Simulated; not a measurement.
# Cr2Na4F8, PBEsol: a self-consistent calculation at fixed positions

Program: an electronic-structure code (development build), plane waves with its own PAW datasets. The cell matches entry 7222944 of the Crystallography Open Database, at 0.989 times its volume per atom.

## Input

Lengths are in Å, energies in eV and positions fractional. Keys for the starting density, mixing and convergence are left out.

```yaml
crystal:
  lattice:
    - [3.335999, 0.0, 0.0]
    - [0.0, 9.514771, 0.0]
    - [-0.28066, 0.0, 5.637708]
  atoms:
    - { symbol: Cr, position: [0.0, 0.0, 0.0] }
    - { symbol: Cr, position: [0.0, 0.5, 0.5] }
    - { symbol: Na, position: [0.5128, 0.1826, 0.4272] }
    - { symbol: Na, position: [0.4872, 0.6826, 0.0728] }
    - { symbol: Na, position: [0.4872, 0.8174, 0.5728] }
    - { symbol: Na, position: [0.5128, 0.3174, 0.9272] }
    - { symbol: F, position: [0.5627, 0.4507, 0.2619] }
    - { symbol: F, position: [0.4373, 0.9507, 0.2381] }
    - { symbol: F, position: [0.4373, 0.5493, 0.7381] }
    - { symbol: F, position: [0.5627, 0.0493, 0.7619] }
    - { symbol: F, position: [0.0061, 0.1922, 0.1367] }
    - { symbol: F, position: [0.9939, 0.6922, 0.3633] }
    - { symbol: F, position: [0.9939, 0.8078, 0.8633] }
    - { symbol: F, position: [0.0061, 0.3078, 0.6367] }
kpoints:
  mp_grid: { grid: [5, 2, 3], shift: [0.0, 0.0, 0.0] }
magnetization:
  spin_polarized: false
scf:
  occupations: { method: fermi_dirac }
  lower_state_search: "off"
hamiltonian:
  pseudopotentials: { kind: paw }
  xc: pbesol
basis:
  ecutwfc: 420
```

## Result

- Free energy: -19013.0052 eV per cell, -1358.0718 eV per atom (its zero depends on the PAW datasets)
- Energy extrapolated to zero smearing: -19012.6453 eV per cell
- Valence electrons: 120
- k-points at the start of the run: 16
- Spin: not polarised

Electrons near each atom are the smooth valence density's integral over a sphere (radii in Å: Cr 1.40, Na 1.40, F 0.96). The spheres may overlap, only waves up to 11 Å⁻¹ are summed, and the values aren't ionic charges.

| Atom | Electrons |
|---|---|
| Cr 1 | 13.53 |
| Cr 2 | 13.53 |
| Na 3 | 8.38 |
| Na 4 | 8.38 |
| Na 5 | 8.38 |
| Na 6 | 8.38 |
| F 7 | 6.69 |
| F 8 | 6.69 |
| F 9 | 6.69 |
| F 10 | 6.69 |
| F 11 | 6.72 |
| F 12 | 6.72 |
| F 13 | 6.72 |
| F 14 | 6.72 |

Long-wave Fourier components of the smooth valence density, as its integral over the cell times exp(-iG·r), in electrons:

| h k l | d, Å | Re | Im |
|---|---|---|---|
| 0 1 1 | 4.850 | 19.7 | 0.00 |
| 0 1 -1 | 4.850 | 19.7 | 0.00 |
| 0 2 0 | 4.757 | 4.33 | 0.00 |
| 0 2 1 | 3.636 | -7.64 | 0.00 |
| 0 2 -1 | 3.636 | 7.64 | 0.00 |
| 1 0 0 | 3.332 | -5.92 | 0.00 |
| 1 1 0 | 3.145 | 3.82 | 0.00 |
| 1 -1 0 | 3.145 | -3.82 | 0.00 |
| 0 0 2 | 2.819 | 9.61 | 0.00 |
| 1 1 -1 | 2.803 | 38.6 | 0.00 |
| 1 -1 -1 | 2.803 | 38.6 | 0.00 |
| 0 3 1 | 2.764 | 28.5 | 0.00 |
| 0 3 -1 | 2.764 | 28.5 | 0.00 |
| 1 2 0 | 2.729 | 3.30 | 0.00 |

This state isn't known to be the ground state.
